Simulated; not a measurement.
# Tb2O4, r2SCAN: a self-consistent calculation at fixed positions

Program: an electronic-structure code (development build), plane waves with its own PAW datasets. The cell is a known structure type with other elements put in, at an estimated volume. It was generated, and needn't be a real material.

## Input

Lengths are in Å, energies in eV and positions fractional. Keys for the starting density, mixing and convergence are left out.

```yaml
crystal:
  lattice:
    - [2.61492873, 2.61492873, 0.0]
    - [-2.61492873, 2.61492873, 0.0]
    - [0.0, 0.0, 5.22985746]
  atoms:
    - { symbol: Tb, position: [0.0, 0.0, 0.0], spin: 7.0 }
    - { symbol: Tb, position: [0.5, 0.5, 0.5], spin: -7.0 }
    - { symbol: O, position: [0.5, 0.0, 0.25] }
    - { symbol: O, position: [0.0, 0.5, 0.75] }
    - { symbol: O, position: [0.5, 0.0, 0.75] }
    - { symbol: O, position: [0.0, 0.5, 0.25] }
kpoints:
  mp_grid: { grid: [5, 5, 4], shift: [0.0, 0.0, 0.5] }
magnetization:
  spin_polarized: true
scf:
  occupations: { method: fermi_dirac }
hamiltonian:
  pseudopotentials: { kind: paw }
  xc: r2scan
basis:
  ecutwfc: 500
```

## Result

- Free energy: -22198.0399 eV per cell, -3699.6733 eV per atom (its zero depends on the PAW datasets)
- Energy extrapolated to zero smearing: -22198.0355 eV per cell
- Valence electrons: 62
- k-points at the start of the run: 12
- Spin: collinear
- Total spin moment of the cell: about 0.0 μB

Electrons near each atom are the smooth valence density's integral over a sphere (radii in Å: Tb 1.40, O 0.95). The spheres may overlap, only waves up to 11 Å⁻¹ are summed, and the values aren't ionic charges. The spin moments are the program's own, from other spheres that don't overlap.

| Atom | Electrons | Spin moment, μB |
|---|---|---|
| Tb 1 | 16.86 | 6.41 |
| Tb 2 | 16.86 | -6.41 |
| O 3 | 5.76 | 0.00 |
| O 4 | 5.76 | 0.00 |
| O 5 | 5.76 | 0.00 |
| O 6 | 5.76 | 0.00 |

Long-wave Fourier components of the smooth valence density, as its integral over the cell times exp(-iG·r), in electrons:

| h k l | d, Å | Re | Im |
|---|---|---|---|
| 0 1 1 | 3.019 | 22.9 | 0.00 |
| 0 1 -1 | 3.019 | 22.9 | 0.00 |
| 1 0 1 | 3.019 | 22.9 | 0.00 |
| 1 0 -1 | 3.019 | 22.9 | 0.00 |
| 0 0 2 | 2.615 | 3.68 | 0.00 |
| 1 1 0 | 2.615 | 3.68 | 0.00 |
| 1 -1 0 | 2.615 | 3.68 | 0.00 |
| 0 2 0 | 1.849 | 24.1 | 0.00 |
| 1 1 2 | 1.849 | 24.1 | 0.00 |
| 1 1 -2 | 1.849 | 24.1 | 0.00 |
| 1 -1 2 | 1.849 | 24.1 | 0.00 |
| 1 -1 -2 | 1.849 | 24.1 | 0.00 |
| 2 0 0 | 1.849 | 24.1 | 0.00 |
| 0 1 3 | 1.577 | 9.95 | 0.00 |

This state isn't known to be the ground state. An open f shell has many self-consistent states, and a run often ends in a higher one.
